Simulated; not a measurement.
# Ge6Rb2SCr, r2SCAN: a self-consistent calculation at fixed positions

Program: an electronic-structure code (development build), plane waves with its own PAW datasets. The cell is a known structure type with other elements put in, at an estimated volume. It was generated, and needn't be a real material.

## Input

Lengths are in Å, energies in eV and positions fractional. Keys for the starting density, mixing and convergence are left out.

```yaml
crystal:
  lattice:
    - [0.0, 4.631846, 4.631846]
    - [4.631846, 0.0, 4.631846]
    - [4.631846, 4.631846, 0.0]
  atoms:
    - { symbol: Ge, position: [0.78, 0.22, 0.22] }
    - { symbol: Ge, position: [0.22, 0.78, 0.22] }
    - { symbol: Ge, position: [0.22, 0.78, 0.78] }
    - { symbol: Ge, position: [0.78, 0.22, 0.78] }
    - { symbol: Ge, position: [0.22, 0.22, 0.78] }
    - { symbol: Ge, position: [0.78, 0.78, 0.22] }
    - { symbol: Rb, position: [0.25, 0.25, 0.25] }
    - { symbol: Rb, position: [0.75, 0.75, 0.75] }
    - { symbol: S, position: [0.5, 0.5, 0.5] }
    - { symbol: Cr, position: [0.0, 0.0, 0.0] }
kpoints:
  mp_grid: { grid: [4, 4, 4], shift: [0.0, 0.0, 0.0] }
magnetization:
  spin_polarized: false
scf:
  occupations: { method: fermi_dirac, width: 0.0436 }
  lower_state_search: "off"
hamiltonian:
  pseudopotentials: { kind: paw }
  xc: r2scan
basis:
  ecutwfc: 500
```

## Result

- Free energy: -36650.1782 eV per cell, -3665.0178 eV per atom (its zero depends on the PAW datasets)
- Energy extrapolated to zero smearing: -36650.1622 eV per cell
- Valence electrons: 122
- k-points at the start of the run: 8
- Spin: not polarised

Electrons near each atom are the smooth valence density's integral over a sphere (radii in Å: Ge 1.40, Rb 1.40, S 1.32, Cr 1.40). The spheres may overlap, only waves up to 11 Å⁻¹ are summed, and the values aren't ionic charges.

| Atom | Electrons |
|---|---|
| Ge 1 | 13.22 |
| Ge 2 | 13.22 |
| Ge 3 | 13.22 |
| Ge 4 | 13.22 |
| Ge 5 | 13.22 |
| Ge 6 | 13.22 |
| Rb 7 | 7.61 |
| Rb 8 | 7.61 |
| S 9 | 5.18 |
| Cr 10 | 16.08 |

Long-wave Fourier components of the smooth valence density, as its integral over the cell times exp(-iG·r), in electrons:

| h k l | d, Å | Re | Im |
|---|---|---|---|
| 0 0 1 | 5.348 | 21.4 | 0.00 |
| 0 1 0 | 5.348 | 21.4 | 0.00 |
| 1 0 0 | 5.348 | 21.4 | 0.00 |
| 1 1 1 | 5.348 | 21.4 | 0.00 |
| 0 1 1 | 4.632 | 28.6 | 0.00 |
| 1 0 1 | 4.632 | 28.6 | 0.00 |
| 1 1 0 | 4.632 | 28.6 | 0.00 |
| 0 1 -1 | 3.275 | 4.84 | 0.00 |
| 1 0 -1 | 3.275 | 4.84 | 0.00 |
| 1 1 2 | 3.275 | 4.84 | 0.00 |
| 1 2 1 | 3.275 | 4.84 | 0.00 |
| 1 -1 0 | 3.275 | 4.84 | 0.00 |
| 2 1 1 | 3.275 | 4.84 | 0.00 |
| 0 1 2 | 2.793 | 3.97 | 0.00 |

This state isn't known to be the ground state.
